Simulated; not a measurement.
# Au7Be3, PBE: a self-consistent calculation at fixed positions

Program: an electronic-structure code (development build), plane waves with its own PAW datasets. The cell is a known structure type with other elements put in, at an estimated volume. It was generated, and needn't be a real material.

## Input

Lengths are in Å, energies in eV and positions fractional. Keys for the starting density, mixing and convergence are left out.

```yaml
crystal:
  lattice:
    - [4.614958, 0.0, 0.0]
    - [2.307479, -5.487242, 0.0]
    - [0.0, 0.0, -6.00962]
  atoms:
    - { symbol: Au, position: [0.0, 0.0, 0.5] }
    - { symbol: Au, position: [0.5, 0.5, 0.0] }
    - { symbol: Au, position: [0.0, 0.5, 0.0] }
    - { symbol: Be, position: [0.837, 0.326, 0.5] }
    - { symbol: Be, position: [0.163, 0.674, 0.5] }
    - { symbol: Au, position: [0.1073, 0.7854, 0.8049] }
    - { symbol: Au, position: [0.8927, 0.2146, 0.8049] }
    - { symbol: Au, position: [0.8927, 0.2146, 0.1951] }
    - { symbol: Au, position: [0.1073, 0.7854, 0.1951] }
    - { symbol: Be, position: [0.5, 0.0, 0.0] }
kpoints:
  mp_grid: { grid: [4, 4, 3], shift: [0.0, 0.5, 0.5] }
magnetization:
  spin_polarized: false
scf:
  occupations: { method: fermi_dirac }
  lower_state_search: "off"
hamiltonian:
  pseudopotentials: { kind: paw }
  xc: pbe
basis:
  ecutwfc: 420
```

## Result

- Free energy: -92287.2818 eV per cell, -9228.7282 eV per atom (its zero depends on the PAW datasets)
- Energy extrapolated to zero smearing: -92287.2372 eV per cell
- Valence electrons: 139
- k-points at the start of the run: 12
- Spin: not polarised

Electrons near each atom are the smooth valence density's integral over a sphere (radii in Å: Au 1.40, Be 1.31). The spheres may overlap, only waves up to 11 Å⁻¹ are summed, and the values aren't ionic charges.

| Atom | Electrons |
|---|---|
| Au 1 | 20.13 |
| Au 2 | 19.53 |
| Au 3 | 19.53 |
| Be 4 | 4.72 |
| Be 5 | 4.72 |
| Au 6 | 19.50 |
| Au 7 | 19.50 |
| Au 8 | 19.50 |
| Au 9 | 19.50 |
| Be 10 | 1.38 |

Long-wave Fourier components of the smooth valence density, as its integral over the cell times exp(-iG·r), in electrons:

| h k l | d, Å | Re | Im |
|---|---|---|---|
| 0 0 1 | 6.010 | 37.5 | 0.00 |
| 0 1 0 | 5.487 | -1.93 | 0.00 |
| 1 0 0 | 4.254 | 60.8 | 0.00 |
| 1 1 0 | 4.254 | 60.8 | 0.00 |
| 0 1 1 | 4.052 | -37.1 | 0.00 |
| 0 1 -1 | 4.052 | -37.1 | 0.00 |
| 1 0 1 | 3.472 | -0.84 | 0.00 |
| 1 0 -1 | 3.472 | -0.84 | 0.00 |
| 1 1 1 | 3.472 | -0.84 | 0.00 |
| 1 1 -1 | 3.472 | -0.84 | 0.00 |
| 0 0 2 | 3.005 | 0.40 | 0.00 |
| 1 2 0 | 2.867 | -9.83 | 0.00 |
| 1 -1 0 | 2.867 | -9.83 | 0.00 |
| 0 2 0 | 2.744 | -6.96 | 0.00 |

This state isn't known to be the ground state.
